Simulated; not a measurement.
# Sr2IN, r2SCAN: a self-consistent calculation at fixed positions

Program: an electronic-structure code (development build), plane waves with its own PAW datasets. The cell is a crystal's, with a point defect. It was generated, and needn't be a real material.

## Input

Lengths are in Å, energies in eV and positions fractional. Keys for the starting density, mixing and convergence are left out.

```yaml
crystal:
  lattice:
    - [4.066775, -0.022461, -0.023207]
    - [-2.052839, 3.550158, 0.026878]
    - [-0.031563, -2.325437, 7.652561]
  atoms:
    - { symbol: Sr, position: [0.984476, 0.019991, 0.99125] }
    - { symbol: Sr, position: [0.195028, 0.457975, 0.669662] }
    - { symbol: I, position: [0.797055, 0.552959, 0.337636] }
    - { symbol: "N", position: [0.48176, 0.0137, 0.486105] }
kpoints:
  mp_grid: { grid: [5, 5, 3], shift: [0.0, 0.5, 0.5] }
magnetization:
  spin_polarized: false
scf:
  occupations: { method: fermi_dirac, width: 0.0749 }
  lower_state_search: "off"
hamiltonian:
  pseudopotentials: { kind: paw }
  xc: r2scan
basis:
  ecutwfc: 500
```

## Result

- Free energy: -15020.5364 eV per cell, -3755.1341 eV per atom (its zero depends on the PAW datasets)
- Energy extrapolated to zero smearing: -15020.4924 eV per cell
- Valence electrons: 42
- k-points at the start of the run: 38
- Spin: not polarised

Electrons near each atom are the smooth valence density's integral over a sphere (radii in Å: Sr 1.40, I 1.40, N 1.02). The spheres may overlap, only waves up to 11 Å⁻¹ are summed, and the values aren't ionic charges.

| Atom | Electrons |
|---|---|
| Sr 1 | 8.05 |
| Sr 2 | 8.11 |
| I 3 | 15.05 |
| N 4 | 4.50 |

Long-wave Fourier components of the smooth valence density, as its integral over the cell times exp(-iG·r), in electrons:

| h k l | d, Å | Re | Im |
|---|---|---|---|
| 0 0 1 | 7.662 | -8.52 | -5.69 |
| 0 0 2 | 3.831 | 1.21 | 7.11 |
| 1 -1 0 | 3.509 | 1.35 | -5.55 |
| 0 1 -1 | 3.493 | 5.12 | -6.14 |
| 1 0 0 | 3.466 | 6.48 | 5.86 |
| 0 1 0 | 3.390 | -6.70 | 1.08 |
| 1 -1 1 | 3.372 | -5.41 | 4.86 |
| 1 0 -1 | 3.362 | -6.97 | -1.42 |
| 1 -1 -1 | 3.035 | 20.6 | 4.92 |
| 0 1 -2 | 3.002 | 18.5 | 2.03 |
| 1 0 1 | 2.988 | 17.6 | -2.82 |
| 0 1 1 | 2.816 | 11.4 | 2.68 |
| 1 0 -2 | 2.797 | 10.5 | -3.07 |
| 1 -1 2 | 2.787 | 13.1 | 2.85 |

This state isn't known to be the ground state.
